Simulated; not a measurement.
# SrP, a composed functional: a self-consistent calculation at fixed positions

Program: an electronic-structure code (development build), plane waves with its own PAW datasets. The cell is a crystal's, with a point defect. It was generated, and needn't be a real material.

## Input

Lengths are in Å, energies in eV and positions fractional. Keys for the starting density, mixing and convergence are left out.

```yaml
crystal:
  lattice:
    - [-0.018593, 2.917445, 2.910615]
    - [2.898708, -0.001181, 2.893204]
    - [2.896423, 2.897748, 0.001104]
  atoms:
    - { symbol: Sr, position: [0.016178, 0.942598, 0.978481] }
    - { symbol: P, position: [0.483538, 0.460013, 0.460867] }
kpoints:
  mp_grid: { grid: [5, 5, 5], shift: [0.0, 0.5, 0.5] }
magnetization:
  spin_polarized: false
scf:
  occupations: { method: fermi_dirac }
  lower_state_search: "off"
hamiltonian:
  pseudopotentials: { kind: paw }
  xc: { exchange: r2scan, correlation: pbesol }
basis:
  ecutwfc: 500
```

## Result

- Free energy: -4324.8554 eV per cell, -2162.4277 eV per atom (its zero depends on the PAW datasets)
- Energy extrapolated to zero smearing: -4324.8118 eV per cell
- Valence electrons: 15
- k-points at the start of the run: 63
- Spin: not polarised

Electrons near each atom are the smooth valence density's integral over a sphere (radii in Å: Sr 1.40, P 1.39). The spheres may overlap, only waves up to 11 Å⁻¹ are summed, and the values aren't ionic charges.

| Atom | Electrons |
|---|---|
| Sr 1 | 8.19 |
| P 2 | 4.49 |

Long-wave Fourier components of the smooth valence density, as its integral over the cell times exp(-iG·r), in electrons:

| h k l | d, Å | Re | Im |
|---|---|---|---|
| 1 0 0 | 3.376 | 2.97 | -0.78 |
| 0 1 0 | 3.349 | 2.71 | 1.29 |
| 1 1 1 | 3.348 | 2.97 | 0.72 |
| 0 0 1 | 3.346 | 2.99 | 0.15 |
| 1 0 1 | 2.908 | 6.08 | 0.77 |
| 0 1 1 | 2.907 | 5.44 | 2.95 |
| 1 1 0 | 2.901 | 5.91 | 1.74 |
| 1 -1 0 | 2.063 | 2.58 | -1.16 |
| 2 1 1 | 2.061 | 2.65 | 0.96 |
| 1 0 -1 | 2.059 | 2.76 | -0.63 |
| 1 1 2 | 2.049 | 2.34 | 1.50 |
| 1 2 1 | 2.048 | 2.01 | 1.94 |
| 0 1 -1 | 2.047 | 2.74 | 0.54 |
| 2 0 1 | 1.761 | 1.64 | -0.11 |

This state isn't known to be the ground state.
